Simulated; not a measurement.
# Fe4As4S4, PBE with spin-orbit coupling: a self-consistent calculation at fixed positions

Program: an electronic-structure code (development build), plane waves with its own PAW datasets. The cell is strained, with displaced atoms. It was generated, and needn't be a real material.

## Input

Lengths are in Å, energies in eV and positions fractional. Keys for the starting density, mixing and convergence are left out.

```yaml
crystal:
  lattice:
    - [5.741397, -0.003881, -0.008554]
    - [-0.003831, 5.678933, 0.000562]
    - [-2.192903, 0.002008, 5.438843]
  atoms:
    - { symbol: Fe, position: [0.244823, 0.008808, 0.299092] }
    - { symbol: Fe, position: [0.673072, 0.957323, 0.678688] }
    - { symbol: Fe, position: [0.255975, 0.540372, 0.783913] }
    - { symbol: Fe, position: [0.727348, 0.444365, 0.185118] }
    - { symbol: As, position: [0.195379, 0.425526, 0.396577] }
    - { symbol: As, position: [0.837379, 0.602748, 0.620194] }
    - { symbol: As, position: [0.150444, 0.123078, 0.830662] }
    - { symbol: As, position: [0.872633, 0.868633, 0.145626] }
    - { symbol: S, position: [0.366903, 0.607368, 0.181859] }
    - { symbol: S, position: [0.66969, 0.337612, 0.838118] }
    - { symbol: S, position: [0.319601, 0.847581, 0.663643] }
    - { symbol: S, position: [0.616201, 0.145389, 0.268033] }
kpoints:
  mp_grid: { grid: [4, 3, 4], shift: [0.0, 0.0, 0.5] }
magnetization:
  noncollinear: true
  spin_orbit: true
scf:
  occupations: { method: gaussian, width: 0.06 }
hamiltonian:
  pseudopotentials: { kind: paw_fr }
  xc: pbe
basis:
  ecutwfc: 420
```

## Result

- Free energy: -40956.6927 eV per cell, -3413.0577 eV per atom (its zero depends on the PAW datasets)
- Energy extrapolated to zero smearing: -40956.6923 eV per cell
- Valence electrons: 148
- k-points at the start of the run: 24
- Spin: spinor wavefunctions, with every site's spin moment under 0.01 μB

Electrons near each atom are the smooth valence density's integral over a sphere (radii in Å: Fe 1.40, As 1.40, S 1.32). The spheres may overlap, only waves up to 11 Å⁻¹ are summed, and the values aren't ionic charges.

| Atom | Electrons |
|---|---|
| Fe 1 | 16.25 |
| Fe 2 | 16.14 |
| Fe 3 | 16.76 |
| Fe 4 | 16.81 |
| As 5 | 14.44 |
| As 6 | 14.28 |
| As 7 | 14.08 |
| As 8 | 14.22 |
| S 9 | 5.64 |
| S 10 | 5.60 |
| S 11 | 6.05 |
| S 12 | 5.73 |

Long-wave Fourier components of the smooth valence density, as its integral over the cell times exp(-iG·r), in electrons:

| h k l | d, Å | Re | Im |
|---|---|---|---|
| 0 1 0 | 5.679 | -3.60 | 3.21 |
| 0 0 1 | 5.436 | -5.96 | 1.34 |
| 1 0 0 | 5.322 | 8.45 | -4.55 |
| 1 0 -1 | 4.811 | -1.97 | 6.98 |
| 0 1 1 | 3.927 | -2.61 | -4.61 |
| 0 1 -1 | 3.926 | 9.42 | -3.13 |
| 1 -1 0 | 3.885 | 9.75 | -3.34 |
| 1 1 0 | 3.881 | -11.6 | 2.16 |
| 1 -1 -1 | 3.673 | 36.2 | -1.17 |
| 1 1 -1 | 3.668 | 32.2 | 9.24 |
| 1 0 1 | 3.243 | 4.48 | 3.17 |
| 1 0 -2 | 2.901 | -47.5 | 3.37 |
| 2 0 -1 | 2.849 | -2.87 | 1.90 |
| 0 2 0 | 2.840 | 44.5 | 4.46 |

This state isn't known to be the ground state.
